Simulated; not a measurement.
# Sb2Na2Ti2O, PBE: a self-consistent calculation at fixed positions

Program: an electronic-structure code (development build), plane waves with its own PAW datasets. The cell is a slab in vacuum. It was generated, and needn't be a real material.

## Input

Lengths are in Å, energies in eV and positions fractional. Keys for the starting density, mixing and convergence are left out.

```yaml
crystal:
  lattice:
    - [4.257511, 0.0, 0.0]
    - [0.117356, 4.19525, 0.0]
    - [0.0, 0.0, 20.187006]
  atoms:
    - { symbol: Sb, position: [0.418779, 0.430434, 0.2632] }
    - { symbol: Sb, position: [0.91071, 0.957481, 0.048267] }
    - { symbol: Na, position: [0.419883, 0.43821, 0.101797] }
    - { symbol: Na, position: [0.930629, 0.912669, 0.210583] }
    - { symbol: Ti, position: [0.902096, 0.374923, 0.368433] }
    - { symbol: Ti, position: [0.4013, 0.892927, 0.367895] }
    - { symbol: O, position: [0.920714, 0.903463, 0.367616] }
kpoints:
  mp_grid: { grid: [4, 4, 1], shift: [0.0, 0.0, 0.0] }
magnetization:
  spin_polarized: false
scf:
  occupations: { method: fermi_dirac }
  lower_state_search: "off"
hamiltonian:
  pseudopotentials: { kind: paw }
  xc: pbe
basis:
  ecutwfc: 420
```

## Result

- Free energy: -21509.7699 eV per cell, -3072.8243 eV per atom (its zero depends on the PAW datasets)
- Energy extrapolated to zero smearing: -21509.6521 eV per cell
- Valence electrons: 78
- k-points at the start of the run: 10
- Spin: not polarised

Electrons near each atom are the smooth valence density's integral over a sphere (radii in Å: Sb 1.40, Na 1.40, Ti 1.40, O 0.95). The spheres may overlap, only waves up to 11 Å⁻¹ are summed, and the values aren't ionic charges.

| Atom | Electrons |
|---|---|
| Sb 1 | 13.17 |
| Sb 2 | 12.92 |
| Na 3 | 8.29 |
| Na 4 | 8.27 |
| Ti 5 | 10.87 |
| Ti 6 | 10.81 |
| O 7 | 5.68 |

Long-wave Fourier components of the smooth valence density, as its integral over the cell times exp(-iG·r), in electrons:

| h k l | d, Å | Re | Im |
|---|---|---|---|
| 0 0 1 | 20.187 | 2.27 | -54.9 |
| 0 0 2 | 10.094 | -9.96 | 10.3 |
| 0 0 3 | 6.729 | 24.4 | -15.6 |
| 0 0 4 | 5.047 | -11.1 | -17.6 |
| 1 0 0 | 4.256 | 4.32 | 2.35 |
| 0 1 0 | 4.195 | 4.84 | 1.33 |
| 1 0 1 | 4.164 | 2.18 | 3.36 |
| 1 0 -1 | 4.164 | 4.24 | 1.43 |
| 0 1 1 | 4.107 | 3.65 | 1.71 |
| 0 1 -1 | 4.107 | 4.00 | -0.73 |
| 0 0 5 | 4.037 | 7.80 | -3.51 |
| 1 0 2 | 3.921 | 8.56 | 6.49 |
| 1 0 -2 | 3.921 | 8.70 | 5.37 |
| 0 1 2 | 3.874 | 9.52 | 3.04 |

This state isn't known to be the ground state.
